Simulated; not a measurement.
# TbRh5, PBE: a self-consistent calculation at fixed positions

Program: an electronic-structure code (development build), plane waves with its own PAW datasets. The cell is strained, with displaced atoms. It was generated, and needn't be a real material.

## Input

Lengths are in Å, energies in eV and positions fractional. Keys for the starting density, mixing and convergence are left out.

```yaml
crystal:
  lattice:
    - [2.575579, 4.459533, -0.058893]
    - [-2.543169, 4.440821, -0.056094]
    - [-0.002339, -0.055474, 4.301322]
  atoms:
    - { symbol: Tb, position: [0.967217, 0.011088, 0.999853] }
    - { symbol: Rh, position: [0.53576, 0.467414, 0.512233] }
    - { symbol: Rh, position: [0.469767, 0.999561, 0.502184] }
    - { symbol: Rh, position: [0.025844, 0.496126, 0.499123] }
    - { symbol: Rh, position: [0.336968, 0.335004, 0.030658] }
    - { symbol: Rh, position: [0.668893, 0.640316, 0.992323] }
kpoints:
  mp_grid: { grid: [4, 4, 4], shift: [0.0, 0.5, 0.5] }
magnetization:
  spin_polarized: false
scf:
  occupations: { method: fermi_dirac }
  lower_state_search: "off"
hamiltonian:
  pseudopotentials: { kind: paw }
  xc: pbe
basis:
  ecutwfc: 420
```

## Result

- Free energy: -41954.1482 eV per cell, -6992.3580 eV per atom (its zero depends on the PAW datasets)
- Energy extrapolated to zero smearing: -41953.6632 eV per cell
- Valence electrons: 104
- k-points at the start of the run: 32
- Spin: not polarised

Electrons near each atom are the smooth valence density's integral over a sphere (radii in Å: Tb 1.40, Rh 1.40). The spheres may overlap, only waves up to 11 Å⁻¹ are summed, and the values aren't ionic charges.

| Atom | Electrons |
|---|---|
| Tb 1 | 16.91 |
| Rh 2 | 16.59 |
| Rh 3 | 16.50 |
| Rh 4 | 16.54 |
| Rh 5 | 16.51 |
| Rh 6 | 16.44 |

Long-wave Fourier components of the smooth valence density, as its integral over the cell times exp(-iG·r), in electrons:

| h k l | d, Å | Re | Im |
|---|---|---|---|
| 1 0 0 | 4.451 | -12.5 | 1.55 |
| 1 1 0 | 4.449 | -9.96 | 0.34 |
| 0 1 0 | 4.423 | -14.1 | -5.29 |
| 0 0 1 | 4.300 | 0.92 | -0.77 |
| 1 1 -1 | 3.133 | 11.1 | 0.14 |
| 1 0 -1 | 3.114 | 13.8 | 4.43 |
| 0 1 -1 | 3.102 | 12.1 | 0.68 |
| 1 0 1 | 3.072 | 8.79 | 4.03 |
| 0 1 1 | 3.065 | 7.95 | 0.94 |
| 1 1 1 | 3.053 | 15.6 | 3.24 |
| 2 1 0 | 2.574 | 18.6 | 12.6 |
| 1 -1 0 | 2.559 | 18.1 | -2.78 |
| 1 2 0 | 2.558 | 18.9 | -1.34 |
| 2 1 -1 | 2.232 | 31.7 | -1.94 |

This state isn't known to be the ground state.
